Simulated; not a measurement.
# Cs2CdCl4, PBEsol with spin-orbit coupling: a self-consistent calculation at fixed positions

Program: an electronic-structure code (development build), plane waves with its own PAW datasets. The cell is strained, with displaced atoms. It was generated, and needn't be a real material.

## Input

Lengths are in Å, energies in eV and positions fractional. Keys for the starting density, mixing and convergence are left out.

```yaml
crystal:
  lattice:
    - [0.134869, 5.326553, 0.127395]
    - [5.322698, 0.134869, -0.03832]
    - [2.790271, 2.526297, -8.756466]
  atoms:
    - { symbol: Cs, position: [0.345472, 0.366563, 0.304501] }
    - { symbol: Cs, position: [0.622066, 0.635594, 0.71365] }
    - { symbol: Cd, position: [0.033182, 0.039797, 0.983919] }
    - { symbol: Cl, position: [0.110695, 0.124476, 0.718777] }
    - { symbol: Cl, position: [0.867711, 0.879527, 0.296427] }
    - { symbol: Cl, position: [0.525613, 0.010875, 0.000774] }
    - { symbol: Cl, position: [0.997504, 0.492361, 0.020875] }
kpoints:
  mp_grid: { grid: [4, 4, 2], shift: [0.0, 0.0, 0.5] }
magnetization:
  noncollinear: true
  spin_orbit: true
scf:
  occupations: { method: fermi_dirac, width: 0.0488 }
hamiltonian:
  pseudopotentials: { kind: paw_fr }
  xc: pbesol
basis:
  ecutwfc: 420
```

## Result

- Free energy: -23621.0271 eV per cell, -3374.4324 eV per atom (its zero depends on the PAW datasets)
- Energy extrapolated to zero smearing: -23621.0271 eV per cell
- Valence electrons: 66
- k-points at the start of the run: 16
- Spin: spinor wavefunctions, with every site's spin moment under 0.01 μB

Electrons near each atom are the smooth valence density's integral over a sphere (radii in Å: Cs 1.40, Cd 1.40, Cl 1.28). The spheres may overlap, only waves up to 11 Å⁻¹ are summed, and the values aren't ionic charges.

| Atom | Electrons |
|---|---|
| Cs 1 | 6.67 |
| Cs 2 | 6.67 |
| Cd 3 | 18.67 |
| Cl 4 | 6.24 |
| Cl 5 | 6.16 |
| Cl 6 | 6.19 |
| Cl 7 | 6.20 |

Long-wave Fourier components of the smooth valence density, as its integral over the cell times exp(-iG·r), in electrons:

| h k l | d, Å | Re | Im |
|---|---|---|---|
| 0 0 1 | 8.793 | 24.4 | 1.33 |
| 1 0 0 | 5.158 | 17.3 | -2.72 |
| 0 1 1 | 5.112 | 16.2 | -2.45 |
| 0 1 0 | 5.067 | 16.8 | -4.88 |
| 1 0 1 | 5.024 | 16.0 | -1.75 |
| 0 0 2 | 4.396 | 8.13 | 3.82 |
| 1 0 -1 | 4.035 | 15.1 | -2.89 |
| 0 1 2 | 3.970 | 15.2 | -0.16 |
| 0 1 -1 | 3.907 | 14.7 | -6.36 |
| 1 1 1 | 3.860 | 23.1 | -3.59 |
| 1 0 2 | 3.848 | 14.7 | -0.28 |
| 1 -1 0 | 3.667 | 23.3 | 2.81 |
| 1 1 0 | 3.564 | 3.77 | -5.92 |
| 1 1 2 | 3.505 | -1.82 | -1.63 |

This state isn't known to be the ground state.
